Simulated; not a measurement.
# S8Cr5K, r2SCAN: a self-consistent calculation at fixed positions

Program: an electronic-structure code (development build), plane waves with its own PAW datasets. The cell is strained, with displaced atoms. It was generated, and needn't be a real material.

## Input

Lengths are in Å, energies in eV and positions fractional. Keys for the starting density, mixing and convergence are left out.

```yaml
crystal:
  lattice:
    - [0.048524, 3.502789, -0.053397]
    - [8.527691, -1.626122, -0.104519]
    - [2.261005, 0.159978, -8.475031]
  atoms:
    - { symbol: S, position: [0.082337, 0.162754, 0.191326] }
    - { symbol: S, position: [0.908467, 0.826334, 0.825447] }
    - { symbol: S, position: [0.237549, 0.481284, 0.836648] }
    - { symbol: S, position: [0.77096, 0.522981, 0.16353] }
    - { symbol: Cr, position: [0.000848, 0.997208, 0.004132] }
    - { symbol: Cr, position: [0.349115, 0.691716, 0.978993] }
    - { symbol: Cr, position: [0.65487, 0.323625, 0.022633] }
    - { symbol: Cr, position: [0.294997, 0.590463, 0.334102] }
    - { symbol: Cr, position: [0.68235, 0.404611, 0.668496] }
    - { symbol: S, position: [0.577264, 0.155517, 0.837667] }
    - { symbol: S, position: [0.421119, 0.86016, 0.153176] }
    - { symbol: S, position: [0.18292, 0.342548, 0.515105] }
    - { symbol: S, position: [0.825991, 0.655987, 0.492762] }
    - { symbol: K, position: [0.50841, 0.999196, 0.500983] }
kpoints:
  mp_grid: { grid: [5, 3, 2], shift: [0.5, 0.5, 0.5] }
magnetization:
  spin_polarized: false
scf:
  occupations: { method: fermi_dirac }
  lower_state_search: "off"
hamiltonian:
  pseudopotentials: { kind: paw }
  xc: r2scan
basis:
  ecutwfc: 500
```

## Result

- Free energy: -25709.5485 eV per cell, -1836.3963 eV per atom (its zero depends on the PAW datasets)
- Energy extrapolated to zero smearing: -25709.2157 eV per cell
- Valence electrons: 127
- k-points at the start of the run: 15
- Spin: not polarised

Electrons near each atom are the smooth valence density's integral over a sphere (radii in Å: S 1.32, Cr 1.40, K 1.40). The spheres may overlap, only waves up to 11 Å⁻¹ are summed, and the values aren't ionic charges.

| Atom | Electrons |
|---|---|
| S 1 | 5.33 |
| S 2 | 5.43 |
| S 3 | 5.43 |
| S 4 | 5.45 |
| Cr 5 | 13.54 |
| Cr 6 | 13.47 |
| Cr 7 | 13.30 |
| Cr 8 | 13.49 |
| Cr 9 | 13.67 |
| S 10 | 5.49 |
| S 11 | 5.54 |
| S 12 | 5.46 |
| S 13 | 5.43 |
| K 14 | 7.82 |

Long-wave Fourier components of the smooth valence density, as its integral over the cell times exp(-iG·r), in electrons:

| h k l | d, Å | Re | Im |
|---|---|---|---|
| 0 0 1 | 8.437 | 23.1 | -0.12 |
| 0 1 0 | 8.228 | -16.1 | 0.41 |
| 0 1 1 | 6.903 | 20.8 | 0.61 |
| 0 1 -1 | 5.223 | 1.74 | 1.93 |
| 0 1 2 | 4.253 | -2.41 | 1.21 |
| 0 0 2 | 4.218 | 23.4 | -0.69 |
| 0 2 1 | 4.172 | -27.7 | 0.27 |
| 0 2 0 | 4.114 | 9.21 | 1.87 |
| 0 2 2 | 3.452 | 17.2 | 0.96 |
| 1 0 0 | 3.438 | -10.7 | -0.09 |
| 1 -1 0 | 3.410 | -7.23 | -0.99 |
| 0 1 -2 | 3.397 | 26.1 | 2.29 |
| 0 2 -1 | 3.356 | 6.05 | 3.61 |
| 1 0 1 | 3.284 | -9.16 | -1.51 |

This state isn't known to be the ground state.
